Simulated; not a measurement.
# AsN, RPBE: a self-consistent calculation at fixed positions

Program: an electronic-structure code (development build), plane waves with its own PAW datasets. The cell is a known structure type with other elements put in, at an estimated volume. It was generated, and needn't be a real material.

## Input

Lengths are in Å, energies in eV and positions fractional. Keys for the starting density, mixing and convergence are left out.

```yaml
crystal:
  lattice:
    - [0.0, 2.043796, 2.043796]
    - [2.043796, 0.0, 2.043796]
    - [2.043796, 2.043796, 0.0]
  atoms:
    - { symbol: As, position: [0.5, 0.5, 0.5] }
    - { symbol: "N", position: [0.0, 0.0, 0.0] }
kpoints:
  mp_grid: { grid: [7, 7, 7], shift: [0.0, 0.0, 0.0] }
magnetization:
  spin_polarized: false
scf:
  occupations: { method: tetrahedron }
  lower_state_search: "off"
hamiltonian:
  pseudopotentials: { kind: paw }
  xc: rpbe
basis:
  ecutwfc: 420
```

## Result

- Free energy: -5243.3207 eV per cell, -2621.6604 eV per atom (its zero depends on the PAW datasets)
- Valence electrons: 20
- k-points at the start of the run: 20
- Spin: not polarised

Electrons near each atom are the smooth valence density's integral over a sphere (radii in Å: As 1.40, N 1.02). The spheres may overlap, only waves up to 11 Å⁻¹ are summed, and the values aren't ionic charges.

| Atom | Electrons |
|---|---|
| As 1 | 15.15 |
| N 2 | 5.21 |

Long-wave Fourier components of the smooth valence density, as its integral over the cell times exp(-iG·r), in electrons:

| h k l | d, Å | Re | Im |
|---|---|---|---|
| 0 0 1 | 2.360 | -5.70 | 0.00 |
| 0 1 0 | 2.360 | -5.70 | 0.00 |
| 1 0 0 | 2.360 | -5.70 | 0.00 |
| 1 1 1 | 2.360 | -5.70 | 0.00 |
| 0 1 1 | 2.044 | 9.57 | 0.00 |
| 1 0 1 | 2.044 | 9.57 | 0.00 |
| 1 1 0 | 2.044 | 9.57 | 0.00 |
| 0 1 -1 | 1.445 | 5.76 | 0.00 |
| 1 0 -1 | 1.445 | 5.76 | 0.00 |
| 1 1 2 | 1.445 | 5.76 | 0.00 |
| 1 2 1 | 1.445 | 5.76 | 0.00 |
| 1 -1 0 | 1.445 | 5.76 | 0.00 |
| 2 1 1 | 1.445 | 5.76 | 0.00 |
| 0 1 2 | 1.232 | -3.23 | 0.00 |

This state isn't known to be the ground state.
